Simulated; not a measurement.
# Ge4Mg8, a composed functional: a self-consistent calculation at fixed positions

Program: an electronic-structure code (development build), plane waves with its own PAW datasets. The cell is a known structure type with other elements put in, at an estimated volume. It was generated, and needn't be a real material.

## Input

Lengths are in Å, energies in eV and positions fractional. Keys for the starting density, mixing and convergence are left out.

```yaml
crystal:
  lattice:
    - [5.955855, 0.0, 0.0]
    - [-2.977927, 5.157924, 0.0]
    - [0.0, 0.0, 9.464749]
  atoms:
    - { symbol: Ge, position: [0.6667, 0.3333, 0.05718] }
    - { symbol: Ge, position: [0.3334, 0.6667, 0.55718] }
    - { symbol: Ge, position: [0.6667, 0.3333, 0.44282] }
    - { symbol: Ge, position: [0.3333, 0.6666, 0.94282] }
    - { symbol: Mg, position: [0.16225, 0.3245, 0.25] }
    - { symbol: Mg, position: [0.83775, 0.16225, 0.75] }
    - { symbol: Mg, position: [0.6755, 0.83775, 0.25] }
    - { symbol: Mg, position: [0.83775, 0.6755, 0.75] }
    - { symbol: Mg, position: [0.16225, 0.83775, 0.25] }
    - { symbol: Mg, position: [0.3245, 0.16225, 0.75] }
    - { symbol: Mg, position: [0.0, 0.0, 0.0] }
    - { symbol: Mg, position: [0.0, 0.0, 0.5] }
kpoints:
  mp_grid: { grid: [4, 4, 2], shift: [0.0, 0.0, 0.0] }
magnetization:
  spin_polarized: false
scf:
  occupations: { method: cold, width: 0.0322 }
  lower_state_search: "off"
hamiltonian:
  pseudopotentials: { kind: paw }
  xc: { exchange: r2scan, correlation: pbe }
basis:
  ecutwfc: 500
```

## Result

- Free energy: -32615.6077 eV per cell, -2717.9673 eV per atom (its zero depends on the PAW datasets)
- Energy extrapolated to zero smearing: -32615.6078 eV per cell
- Valence electrons: 136
- k-points at the start of the run: 14
- Spin: not polarised

Electrons near each atom are the smooth valence density's integral over a sphere (radii in Å: Ge 1.40, Mg 1.40). The spheres may overlap, only waves up to 11 Å⁻¹ are summed, and the values aren't ionic charges.

| Atom | Electrons |
|---|---|
| Ge 1 | 12.45 |
| Ge 2 | 12.45 |
| Ge 3 | 12.45 |
| Ge 4 | 12.45 |
| Mg 5 | 8.78 |
| Mg 6 | 8.78 |
| Mg 7 | 8.78 |
| Mg 8 | 8.78 |
| Mg 9 | 8.78 |
| Mg 10 | 8.78 |
| Mg 11 | 8.87 |
| Mg 12 | 8.87 |

Long-wave Fourier components of the smooth valence density, as its integral over the cell times exp(-iG·r), in electrons:

| h k l | d, Å | Re | Im |
|---|---|---|---|
| 0 1 0 | 5.158 | 3.27 | 0.00 |
| 1 0 0 | 5.158 | 3.27 | 0.00 |
| 1 -1 0 | 5.158 | 3.26 | 0.01 |
| 0 0 2 | 4.732 | 2.11 | 0.00 |
| 0 1 1 | 4.529 | -0.78 | -0.01 |
| 0 1 -1 | 4.529 | 0.77 | 0.00 |
| 1 0 1 | 4.529 | 0.78 | -0.01 |
| 1 0 -1 | 4.529 | -0.77 | 0.00 |
| 1 -1 1 | 4.529 | -0.78 | 0.00 |
| 1 -1 -1 | 4.529 | 0.78 | 0.00 |
| 1 0 2 | 3.487 | -9.76 | 0.01 |
| 1 0 -2 | 3.487 | -9.76 | 0.00 |
| 0 1 2 | 3.487 | -9.76 | -0.01 |
| 0 1 -2 | 3.487 | -9.76 | 0.00 |

This state isn't known to be the ground state.
